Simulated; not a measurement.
# Ge2Cl5BrRb2, PBE: a self-consistent calculation at fixed positions

Program: an electronic-structure code (development build), plane waves with its own PAW datasets. The cell is a crystal's, with a point defect. It was generated, and needn't be a real material.

## Input

Lengths are in Å, energies in eV and positions fractional. Keys for the starting density, mixing and convergence are left out.

```yaml
crystal:
  lattice:
    - [8.074438, 0.060281, -0.310592]
    - [0.05238, 6.600907, 0.034489]
    - [-1.865816, 0.015342, 5.738928]
  atoms:
    - { symbol: Ge, position: [0.126848, 0.24523, 0.089374] }
    - { symbol: Ge, position: [0.876462, 0.751845, 0.922325] }
    - { symbol: Cl, position: [0.126627, 0.252539, 0.684606] }
    - { symbol: Cl, position: [0.884572, 0.744174, 0.324979] }
    - { symbol: Cl, position: [0.325909, 0.003557, 0.185251] }
    - { symbol: Cl, position: [0.670408, 0.496063, 0.82188] }
    - { symbol: Br, position: [0.672978, 0.990266, 0.807099] }
    - { symbol: Cl, position: [0.318801, 0.49043, 0.185813] }
    - { symbol: Rb, position: [0.70819, 0.244461, 0.333301] }
    - { symbol: Rb, position: [0.305066, 0.749339, 0.680642] }
kpoints:
  mp_grid: { grid: [3, 3, 3], shift: [0.5, 0.5, 0.5] }
magnetization:
  spin_polarized: false
scf:
  occupations: { method: fermi_dirac }
  lower_state_search: "off"
hamiltonian:
  pseudopotentials: { kind: paw }
  xc: pbe
basis:
  ecutwfc: 420
```

## Result

- Free energy: -23317.2400 eV per cell, -2331.7240 eV per atom (its zero depends on the PAW datasets)
- Energy extrapolated to zero smearing: -23317.2400 eV per cell
- Valence electrons: 88
- k-points at the start of the run: 14
- Spin: not polarised

Electrons near each atom are the smooth valence density's integral over a sphere (radii in Å: Ge 1.40, Cl 1.28, Br 1.40, Rb 1.40). The spheres may overlap, only waves up to 11 Å⁻¹ are summed, and the values aren't ionic charges.

| Atom | Electrons |
|---|---|
| Ge 1 | 12.98 |
| Ge 2 | 12.98 |
| Cl 3 | 6.21 |
| Cl 4 | 6.22 |
| Cl 5 | 6.29 |
| Cl 6 | 6.25 |
| Br 7 | 6.27 |
| Cl 8 | 6.28 |
| Rb 9 | 7.44 |
| Rb 10 | 7.45 |

Long-wave Fourier components of the smooth valence density, as its integral over the cell times exp(-iG·r), in electrons:

| h k l | d, Å | Re | Im |
|---|---|---|---|
| 1 0 0 | 7.582 | 11.5 | -0.71 |
| 0 1 0 | 6.600 | 0.10 | -0.29 |
| 0 0 1 | 5.663 | 18.8 | -0.63 |
| 1 0 -1 | 5.548 | 17.4 | 0.68 |
| 1 1 0 | 5.023 | -12.4 | -0.18 |
| 1 -1 0 | 4.934 | 12.6 | -0.26 |
| 0 1 1 | 4.321 | -13.3 | -0.04 |
| 0 1 -1 | 4.274 | 12.9 | 1.00 |
| 1 1 -1 | 4.252 | -17.6 | -1.42 |
| 1 -1 -1 | 4.242 | 18.5 | -0.84 |
| 1 0 1 | 3.932 | 1.11 | -1.66 |
| 2 0 -1 | 3.819 | -5.67 | -0.64 |
| 2 0 0 | 3.791 | -18.6 | 0.72 |
| 1 1 1 | 3.404 | -12.6 | 0.58 |

This state isn't known to be the ground state.
